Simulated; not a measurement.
# F6Cr, a composed functional: a self-consistent calculation at fixed positions

Program: an electronic-structure code (development build), plane waves with its own PAW datasets. The cell is a crystal's, with a point defect. It was generated, and needn't be a real material.

## Input

Lengths are in Å, energies in eV and positions fractional. Keys for the starting density, mixing and convergence are left out.

```yaml
crystal:
  lattice:
    - [3.5653, 2.055699, 2.326741]
    - [-3.576264, 2.063857, 2.336373]
    - [0.001583, -4.107954, 2.321241]
  atoms:
    - { symbol: F, position: [0.264058, 0.891203, 0.290647] }
    - { symbol: F, position: [0.275167, 0.228055, 0.892449] }
    - { symbol: F, position: [0.917391, 0.273586, 0.268967] }
    - { symbol: F, position: [0.738565, 0.111464, 0.733022] }
    - { symbol: F, position: [0.115796, 0.729786, 0.741836] }
    - { symbol: F, position: [0.740363, 0.736177, 0.080329] }
    - { symbol: Cr, position: [0.011521, 0.9931, 0.008361] }
kpoints:
  mp_grid: { grid: [4, 4, 4], shift: [0.0, 0.5, 0.5] }
magnetization:
  spin_polarized: true
scf:
  occupations: { method: cold, width: 0.0242 }
hamiltonian:
  pseudopotentials: { kind: paw }
  xc: { exchange: { slater: 0.45, rpbe: 0.55 }, correlation: pbesol }
basis:
  ecutwfc: 420
```

## Result

- Free energy: -8146.4638 eV per cell, -1163.7805 eV per atom (its zero depends on the PAW datasets)
- Energy extrapolated to zero smearing: -8146.4638 eV per cell
- Valence electrons: 56
- k-points at the start of the run: 32
- Spin: collinear, with every site's spin moment under 0.01 μB

Electrons near each atom are the smooth valence density's integral over a sphere (radii in Å: F 0.96, Cr 1.40). The spheres may overlap, only waves up to 11 Å⁻¹ are summed, and the values aren't ionic charges.

| Atom | Electrons |
|---|---|
| F 1 | 6.57 |
| F 2 | 6.60 |
| F 3 | 6.57 |
| F 4 | 6.55 |
| F 5 | 6.58 |
| F 6 | 6.60 |
| Cr 7 | 15.50 |

Long-wave Fourier components of the smooth valence density, as its integral over the cell times exp(-iG·r), in electrons:

| h k l | d, Å | Re | Im |
|---|---|---|---|
| 0 1 0 | 4.640 | 19.4 | 0.44 |
| 1 0 0 | 4.624 | 18.8 | -1.77 |
| 0 0 1 | 4.615 | 18.1 | 0.55 |
| 1 -1 0 | 3.571 | 5.12 | -2.23 |
| 0 1 -1 | 3.567 | 6.41 | 0.46 |
| 1 0 -1 | 3.560 | 6.56 | 2.09 |
| 1 1 0 | 3.043 | 9.60 | -1.63 |
| 0 1 1 | 3.041 | 9.94 | 1.19 |
| 1 0 1 | 3.036 | 9.08 | -0.86 |
| 1 1 -1 | 2.825 | 16.5 | 0.10 |
| 1 -1 -1 | 2.824 | 17.9 | -1.38 |
| 1 -1 1 | 2.824 | 19.8 | -2.76 |
| 1 1 1 | 2.328 | -16.7 | 0.20 |
| 0 2 0 | 2.320 | -8.37 | -1.20 |

This state isn't known to be the ground state.
